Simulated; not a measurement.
# TbSb3, HSE06: a self-consistent calculation at fixed positions

Program: an electronic-structure code (development build), plane waves with its own PAW datasets. The cell is a known structure type with other elements put in, at an estimated volume. It was generated, and needn't be a real material.

## Input

Lengths are in Å, energies in eV and positions fractional. Keys for the starting density, mixing and convergence are left out.

```yaml
crystal:
  lattice:
    - [4.80792522, 0.0, 0.0]
    - [0.0, 4.80792522, 0.0]
    - [0.0, 0.0, 4.80792522]
  atoms:
    - { symbol: Tb, position: [0.0, 0.0, 0.0], spin: 6.0 }
    - { symbol: Sb, position: [0.0, 0.5, 0.5], spin: 0.0 }
    - { symbol: Sb, position: [0.5, 0.0, 0.5], spin: 0.0 }
    - { symbol: Sb, position: [0.5, 0.5, 0.0], spin: 0.0 }
kpoints:
  mp_grid: { grid: [2, 2, 2], shift: [0, 0, 0] }
magnetization:
  spin_polarized: true
scf:
  occupations: { method: fermi_dirac }
hamiltonian:
  pseudopotentials: { kind: paw }
  xc: hse06
basis:
  ecutwfc: 420
```

## Result

The hybrid ran on the mesh above. Its free energy and density were then corrected to a 4×4×4 mesh, by adding the change that a PBE run showed between the two meshes.

- Free energy: -29413.5842 eV per cell, -7353.3960 eV per atom (its zero depends on the PAW datasets)
- Valence electrons: 64
- Spin: collinear
- Total spin moment of the cell: about 5.9 μB

Electrons near each atom are the smooth valence density's integral over a sphere (radii in Å: Tb 1.40, Sb 1.40). The spheres may overlap, only waves up to 11 Å⁻¹ are summed, and the values aren't ionic charges. The spin moments are the program's own, from other spheres that don't overlap.

| Atom | Electrons | Spin moment, μB |
|---|---|---|
| Tb 1 | 16.52 | 6.02 |
| Sb 2 | 13.01 | -0.04 |
| Sb 3 | 13.01 | -0.04 |
| Sb 4 | 13.01 | -0.05 |

Long-wave Fourier components of the smooth valence density, as its integral over the cell times exp(-iG·r), in electrons:

| h k l | d, Å | Re | Im |
|---|---|---|---|
| 0 0 1 | 4.808 | 3.10 | 0.00 |
| 0 1 0 | 4.808 | 3.10 | 0.00 |
| 1 0 0 | 4.808 | 3.10 | 0.00 |
| 0 1 1 | 3.400 | 2.63 | 0.00 |
| 0 1 -1 | 3.400 | 2.63 | 0.00 |
| 1 0 1 | 3.400 | 2.63 | 0.00 |
| 1 0 -1 | 3.400 | 2.63 | 0.00 |
| 1 1 0 | 3.400 | 2.64 | 0.00 |
| 1 -1 0 | 3.400 | 2.63 | 0.00 |
| 1 1 1 | 2.776 | 35.5 | 0.00 |
| 1 1 -1 | 2.776 | 35.5 | 0.00 |
| 1 -1 1 | 2.776 | 35.5 | 0.00 |
| 1 -1 -1 | 2.776 | 35.5 | 0.00 |
| 0 0 2 | 2.404 | 30.9 | 0.00 |

This state isn't known to be the ground state. A hybrid can settle in a wrong state on a partly filled d or f shell, so these values are doubtful.
